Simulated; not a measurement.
# Co2Zn2, r2SCAN +U: a self-consistent calculation at fixed positions

Program: an electronic-structure code (development build), plane waves with its own PAW datasets. The cell is a known structure type with other elements put in, at an estimated volume. It was generated, and needn't be a real material.

## Input

Lengths are in Å, energies in eV and positions fractional. Keys for the starting density, mixing and convergence are left out.

```yaml
crystal:
  lattice:
    - [2.945114, 2.945114, 0.0]
    - [0.0, 2.945114, 2.945114]
    - [2.945114, 0.0, 2.945114]
  atoms:
    - { symbol: Co, position: [0.0, 0.0, 0.0], spin: 3.0 }
    - { symbol: Co, position: [0.5, 0.5, 0.5], spin: -3.0 }
    - { symbol: Zn, position: [0.25, 0.25, 0.25] }
    - { symbol: Zn, position: [0.75, 0.75, 0.75] }
kpoints:
  mp_grid: { grid: [5, 5, 5], shift: [0.0, 0.0, 0.0] }
magnetization:
  spin_polarized: true
scf:
  occupations: { method: fermi_dirac }
hamiltonian:
  pseudopotentials: { kind: paw }
  xc: r2scan
  hubbard:
    projectors: all-electron-ortho-atomic
    sites: [{ species: Co, l: d, u_eff: 6.74 }]
basis:
  ecutwfc: 500
```

## Result

- Free energy: -16910.9244 eV per cell, -4227.7311 eV per atom (its zero depends on the PAW datasets)
- Energy extrapolated to zero smearing: -16910.9126 eV per cell
- Valence electrons: 58
- k-points at the start of the run: 10
- Spin: collinear
- Total spin moment of the cell: about 0.0 μB

Electrons near each atom are the smooth valence density's integral over a sphere (radii in Å: Co 1.39, Zn 1.40). The spheres may overlap, only waves up to 11 Å⁻¹ are summed, and the values aren't ionic charges. The spin moments are the program's own, from other spheres that don't overlap.

| Atom | Electrons | Spin moment, μB |
|---|---|---|
| Co 1 | 16.76 | 1.92 |
| Co 2 | 16.76 | -1.92 |
| Zn 3 | 11.76 | 0.00 |
| Zn 4 | 11.76 | 0.00 |

Long-wave Fourier components of the smooth valence density, as the integral over the cell of the density times exp(-iG·r), in electrons:

| h k l | d, Å | Re | Im |
|---|---|---|---|
| 0 1 1 | 2.945 | 8.25 | 0.00 |
| 1 0 1 | 2.945 | 8.25 | 0.00 |
| 1 1 0 | 2.945 | 8.25 | 0.00 |
| 0 1 -1 | 2.083 | 33.0 | 0.00 |
| 1 0 -1 | 2.083 | 33.0 | 0.00 |
| 1 1 2 | 2.083 | 33.0 | 0.00 |
| 1 2 1 | 2.083 | 33.0 | 0.00 |
| 1 -1 0 | 2.083 | 33.0 | 0.00 |
| 2 1 1 | 2.083 | 33.0 | 0.00 |
| 0 0 2 | 1.700 | 5.67 | 0.00 |
| 0 2 0 | 1.700 | 5.67 | 0.00 |
| 2 0 0 | 1.700 | 5.67 | 0.00 |
| 2 2 2 | 1.700 | 5.67 | 0.00 |
| 0 2 2 | 1.473 | 23.3 | 0.00 |

This state isn't known to be the ground state.
